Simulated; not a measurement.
# Ga3Pt5, a composed functional: a self-consistent calculation at fixed positions

Program: an electronic-structure code (development build), plane waves with its own PAW datasets. The cell is strained, with displaced atoms. It was generated, and needn't be a real material.

## Input

Lengths are in Å, energies in eV and positions fractional. Keys for the starting density, mixing and convergence are left out.

```yaml
crystal:
  lattice:
    - [4.052672, 3.74144, -0.029153]
    - [4.040605, -3.728414, -0.019424]
    - [0.02388, 0.005163, -3.965277]
  atoms:
    - { symbol: Ga, position: [0.252884, 0.253339, 0.499171] }
    - { symbol: Ga, position: [0.740115, 0.756572, 0.496521] }
    - { symbol: Pt, position: [0.486983, 0.004986, 0.012017] }
    - { symbol: Pt, position: [0.999638, 0.499331, 0.001986] }
    - { symbol: Pt, position: [0.48244, 0.500284, 0.994042] }
    - { symbol: Ga, position: [0.996335, 0.001882, 0.988581] }
    - { symbol: Pt, position: [0.224957, 0.774276, 0.512712] }
    - { symbol: Pt, position: [0.770335, 0.226662, 0.506141] }
kpoints:
  mp_grid: { grid: [4, 4, 5], shift: [0.0, 0.0, 0.5] }
magnetization:
  spin_polarized: false
scf:
  occupations: { method: gaussian, width: 0.0824 }
  lower_state_search: "off"
hamiltonian:
  pseudopotentials: { kind: paw }
  xc: { exchange: rpw86, correlation: pbe }
basis:
  ecutwfc: 420
```

## Result

- Free energy: -74449.1356 eV per cell, -9306.1420 eV per atom (its zero depends on the PAW datasets)
- Energy extrapolated to zero smearing: -74449.1301 eV per cell
- Valence electrons: 129
- k-points at the start of the run: 42
- Spin: not polarised

Electrons near each atom are the smooth valence density's integral over a sphere (radii in Å: Ga 1.40, Pt 1.40). The spheres may overlap, only waves up to 11 Å⁻¹ are summed, and the values aren't ionic charges.

| Atom | Electrons |
|---|---|
| Ga 1 | 12.21 |
| Ga 2 | 12.14 |
| Pt 3 | 17.13 |
| Pt 4 | 17.08 |
| Pt 5 | 17.04 |
| Ga 6 | 12.30 |
| Pt 7 | 17.14 |
| Pt 8 | 17.11 |

Long-wave Fourier components of the smooth valence density, as its integral over the cell times exp(-iG·r), in electrons:

| h k l | d, Å | Re | Im |
|---|---|---|---|
| 1 0 0 | 5.498 | -0.35 | -2.60 |
| 0 1 0 | 5.480 | 0.86 | -0.68 |
| 1 1 0 | 4.046 | 3.08 | 1.32 |
| 0 0 1 | 3.965 | 3.01 | 1.37 |
| 1 -1 0 | 3.735 | -7.31 | 0.99 |
| 1 0 1 | 3.231 | -4.01 | -0.84 |
| 0 1 1 | 3.222 | -6.20 | -0.74 |
| 0 1 -1 | 3.203 | -5.49 | -0.17 |
| 1 0 -1 | 3.201 | -5.12 | -3.21 |
| 1 1 1 | 2.849 | -4.70 | 3.63 |
| 1 1 -1 | 2.815 | -4.30 | -3.16 |
| 2 0 0 | 2.749 | 1.88 | 2.94 |
| 0 2 0 | 2.740 | 2.26 | 0.40 |
| 1 -1 1 | 2.722 | 0.44 | 0.22 |

This state isn't known to be the ground state.
